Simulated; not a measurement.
# Sn2Er2Pt4, r2SCAN: a self-consistent calculation at fixed positions

Program: an electronic-structure code (development build), plane waves with its own PAW datasets. The cell matches entry 1524782 of the Crystallography Open Database, at 1.015 times its volume per atom.

## Input

Lengths are in Å, energies in eV and positions fractional. Keys for the starting density, mixing and convergence are left out.

```yaml
crystal:
  lattice:
    - [2.260022, 3.914471, 0.0]
    - [-2.260022, 3.914471, 0.0]
    - [0.0, 0.0, 8.982809]
  atoms:
    - { symbol: Sn, position: [0.0, 0.0, 0.0] }
    - { symbol: Sn, position: [0.0, 0.0, 0.5] }
    - { symbol: Er, position: [0.3333, 0.3334, 0.25] }
    - { symbol: Er, position: [0.6666, 0.6667, 0.75] }
    - { symbol: Pt, position: [0.3333, 0.3334, 0.59] }
    - { symbol: Pt, position: [0.6666, 0.6667, 0.09] }
    - { symbol: Pt, position: [0.3333, 0.3334, 0.91] }
    - { symbol: Pt, position: [0.6667, 0.6667, 0.41] }
kpoints:
  mp_grid: { grid: [5, 5, 2], shift: [0.0, 0.0, 0.5] }
magnetization:
  spin_polarized: false
scf:
  occupations: { method: fermi_dirac }
  lower_state_search: standard
hamiltonian:
  pseudopotentials: { kind: paw }
  xc: r2scan
basis:
  ecutwfc: 500
```

## Result

- Free energy: -86425.5615 eV per cell, -10803.1952 eV per atom (its zero depends on the PAW datasets)
- Energy extrapolated to zero smearing: -86425.1324 eV per cell
- Valence electrons: 144
- k-points at the start of the run: 25
- Spin: not polarised

Electrons near each atom are the smooth valence density's integral over a sphere (radii in Å: Sn 1.40, Er 1.40, Pt 1.40). The spheres may overlap, only waves up to 11 Å⁻¹ are summed, and the values aren't ionic charges.

| Atom | Electrons |
|---|---|
| Sn 1 | 12.40 |
| Sn 2 | 12.40 |
| Er 3 | 20.00 |
| Er 4 | 20.00 |
| Pt 5 | 17.11 |
| Pt 6 | 17.11 |
| Pt 7 | 17.11 |
| Pt 8 | 17.11 |

Long-wave Fourier components of the smooth valence density, as its integral over the cell times exp(-iG·r), in electrons:

| h k l | d, Å | Re | Im |
|---|---|---|---|
| 0 0 2 | 4.491 | 9.97 | 0.00 |
| 0 1 0 | 3.914 | -23.7 | 0.01 |
| 1 0 0 | 3.914 | -23.7 | -0.01 |
| 1 1 0 | 3.914 | -23.7 | 0.00 |
| 0 1 1 | 3.588 | -4.45 | 0.00 |
| 0 1 -1 | 3.588 | 4.45 | 0.00 |
| 1 0 1 | 3.588 | -4.45 | -0.01 |
| 1 0 -1 | 3.588 | 4.45 | 0.00 |
| 1 1 1 | 3.588 | 4.46 | 0.00 |
| 1 1 -1 | 3.588 | -4.45 | -0.01 |
| 0 1 2 | 2.951 | 21.3 | 0.00 |
| 0 1 -2 | 2.951 | 21.3 | 0.00 |
| 1 0 2 | 2.951 | 21.3 | 0.01 |
| 1 0 -2 | 2.951 | 21.3 | 0.00 |

This state isn't known to be the ground state.
